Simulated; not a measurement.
# Ti2O6Br3LuBi2, PBE: a self-consistent calculation at fixed positions

Program: an electronic-structure code (development build), plane waves with its own PAW datasets. The cell is a stack of two films. It was generated, and needn't be a real material.

## Input

Lengths are in Å, energies in eV and positions fractional. Keys for the starting density, mixing and convergence are left out.

```yaml
crystal:
  lattice:
    - [3.442742, -0.010993, -0.05539]
    - [0.028844, -9.222802, -0.158146]
    - [-0.111075, 0.120862, 7.245982]
  atoms:
    - { symbol: Ti, position: [0.792812, 0.996866, 0.156238], spin: 1.0 }
    - { symbol: Ti, position: [0.291522, 0.265101, 0.281487], spin: 1.0 }
    - { symbol: O, position: [0.301057, 0.136545, 0.086621] }
    - { symbol: O, position: [0.800229, 0.125253, 0.345953] }
    - { symbol: Br, position: [0.29345, 0.817604, 0.252805] }
    - { symbol: Br, position: [0.798392, 0.444566, 0.185679] }
    - { symbol: Lu, position: [0.706946, 0.686665, 0.923331] }
    - { symbol: Bi, position: [0.224357, 0.381104, 0.80926] }
    - { symbol: Bi, position: [0.206552, 0.841047, 0.525809] }
    - { symbol: O, position: [0.211078, 0.415006, 0.474554] }
    - { symbol: O, position: [0.711724, 0.491399, 0.740179] }
    - { symbol: O, position: [0.205575, 0.815931, 0.844899] }
    - { symbol: O, position: [0.711407, 0.738117, 0.598589] }
    - { symbol: Br, position: [0.706649, 0.108703, 0.654847] }
kpoints:
  mp_grid: { grid: [5, 2, 3], shift: [0.0, 0.5, 0.0] }
magnetization:
  spin_polarized: true
scf:
  occupations: { method: gaussian, width: 0.2604 }
hamiltonian:
  pseudopotentials: { kind: paw }
  xc: pbe
basis:
  ecutwfc: 420
```

## Result

- Free energy: -56274.9675 eV per cell, -4019.6405 eV per atom (its zero depends on the PAW datasets)
- Energy extrapolated to zero smearing: -56274.8889 eV per cell
- Valence electrons: 136
- k-points at the start of the run: 15
- Spin: collinear
- Total spin moment of the cell: about 1.2 μB

Electrons near each atom are the smooth valence density's integral over a sphere (radii in Å: Ti 1.40, O 0.95, Br 1.40, Lu 1.40, Bi 1.40). The spheres may overlap, only waves up to 11 Å⁻¹ are summed, and the values aren't ionic charges. The spin moments are the program's own, from other spheres that don't overlap.

| Atom | Electrons | Spin moment, μB |
|---|---|---|
| Ti 1 | 11.47 | 0.35 |
| Ti 2 | 11.57 | 0.23 |
| O 3 | 5.69 | -0.01 |
| O 4 | 5.71 | -0.02 |
| Br 5 | 7.05 | 0.00 |
| Br 6 | 6.25 | 0.00 |
| Lu 7 | 23.09 | 0.01 |
| Bi 8 | 12.88 | 0.00 |
| Bi 9 | 13.61 | 0.00 |
| O 10 | 5.54 | -0.02 |
| O 11 | 5.75 | 0.01 |
| O 12 | 5.66 | 0.00 |
| O 13 | 5.76 | 0.01 |
| Br 14 | 6.12 | -0.01 |

Long-wave Fourier components of the smooth valence density, as its integral over the cell times exp(-iG·r), in electrons:

| h k l | d, Å | Re | Im |
|---|---|---|---|
| 0 1 0 | 9.219 | -1.14 | 12.0 |
| 0 0 1 | 7.240 | 8.96 | 4.49 |
| 0 1 -1 | 5.790 | 11.9 | 28.7 |
| 0 1 1 | 5.603 | -28.1 | -12.8 |
| 0 2 0 | 4.609 | -18.1 | 7.93 |
| 0 2 -1 | 3.949 | 0.62 | -12.3 |
| 0 2 1 | 3.830 | -4.64 | -23.0 |
| 0 0 2 | 3.620 | -5.43 | 9.39 |
| 1 0 0 | 3.441 | -1.73 | 3.92 |
| 0 1 -2 | 3.409 | 8.96 | 42.0 |
| 0 1 2 | 3.332 | -3.71 | 6.33 |
| 1 1 0 | 3.230 | -15.9 | -3.75 |
| 1 -1 0 | 3.218 | 22.4 | 0.97 |
| 1 0 -1 | 3.147 | 0.62 | 18.9 |

This state isn't known to be the ground state.
